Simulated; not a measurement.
# Ge2Mn2Y, a composed functional: a self-consistent calculation at fixed positions

Program: an electronic-structure code (development build), plane waves with its own PAW datasets. The cell is a known structure type with other elements put in, at an estimated volume. It was generated, and needn't be a real material.

## Input

Lengths are in Å, energies in eV and positions fractional. Keys for the starting density, mixing and convergence are left out.

```yaml
crystal:
  lattice:
    - [0.0, 3.982925, 0.0]
    - [3.982925, 0.0, 0.0]
    - [1.991462, 1.991462, -5.307014]
  atoms:
    - { symbol: Ge, position: [0.375, 0.375, 0.25] }
    - { symbol: Ge, position: [0.625, 0.625, 0.75] }
    - { symbol: Mn, position: [0.75, 0.25, 0.5] }
    - { symbol: Mn, position: [0.25, 0.75, 0.5] }
    - { symbol: "Y", position: [0.0, 0.0, 0.0] }
kpoints:
  mp_grid: { grid: [5, 5, 4], shift: [0.0, 0.0, 0.0] }
magnetization:
  spin_polarized: false
scf:
  occupations: { method: fermi_dirac }
  lower_state_search: "off"
hamiltonian:
  pseudopotentials: { kind: paw }
  xc: { exchange: b88, correlation: lyp }
basis:
  ecutwfc: 420
```

## Result

- Free energy: -20285.1177 eV per cell, -4057.0235 eV per atom (its zero depends on the PAW datasets)
- Energy extrapolated to zero smearing: -20284.9896 eV per cell
- Valence electrons: 69
- k-points at the start of the run: 33
- Spin: not polarised

Electrons near each atom are the smooth valence density's integral over a sphere (radii in Å: Ge 1.40, Mn 1.40, Y 1.40). The spheres may overlap, only waves up to 11 Å⁻¹ are summed, and the values aren't ionic charges.

| Atom | Electrons |
|---|---|
| Ge 1 | 13.42 |
| Ge 2 | 13.42 |
| Mn 3 | 14.75 |
| Mn 4 | 14.75 |
| Y 5 | 8.87 |

Long-wave Fourier components of the smooth valence density, as its integral over the cell times exp(-iG·r), in electrons:

| h k l | d, Å | Re | Im |
|---|---|---|---|
| 0 0 1 | 5.307 | -18.2 | 0.00 |
| 0 1 0 | 3.729 | -8.81 | 0.00 |
| 0 1 1 | 3.729 | -8.81 | 0.00 |
| 1 0 0 | 3.729 | -8.81 | 0.00 |
| 1 0 1 | 3.729 | -8.81 | 0.00 |
| 1 1 1 | 2.816 | 3.51 | 0.00 |
| 1 -1 0 | 2.816 | 3.51 | 0.00 |
| 0 0 2 | 2.654 | 5.52 | 0.00 |
| 0 1 -1 | 2.645 | 17.2 | 0.00 |
| 1 0 -1 | 2.645 | 17.2 | 0.00 |
| 0 1 2 | 2.645 | 17.2 | 0.00 |
| 1 0 2 | 2.645 | 17.2 | 0.00 |
| 1 1 0 | 2.488 | 22.4 | 0.00 |
| 1 1 2 | 2.488 | 22.4 | 0.00 |

This state isn't known to be the ground state.
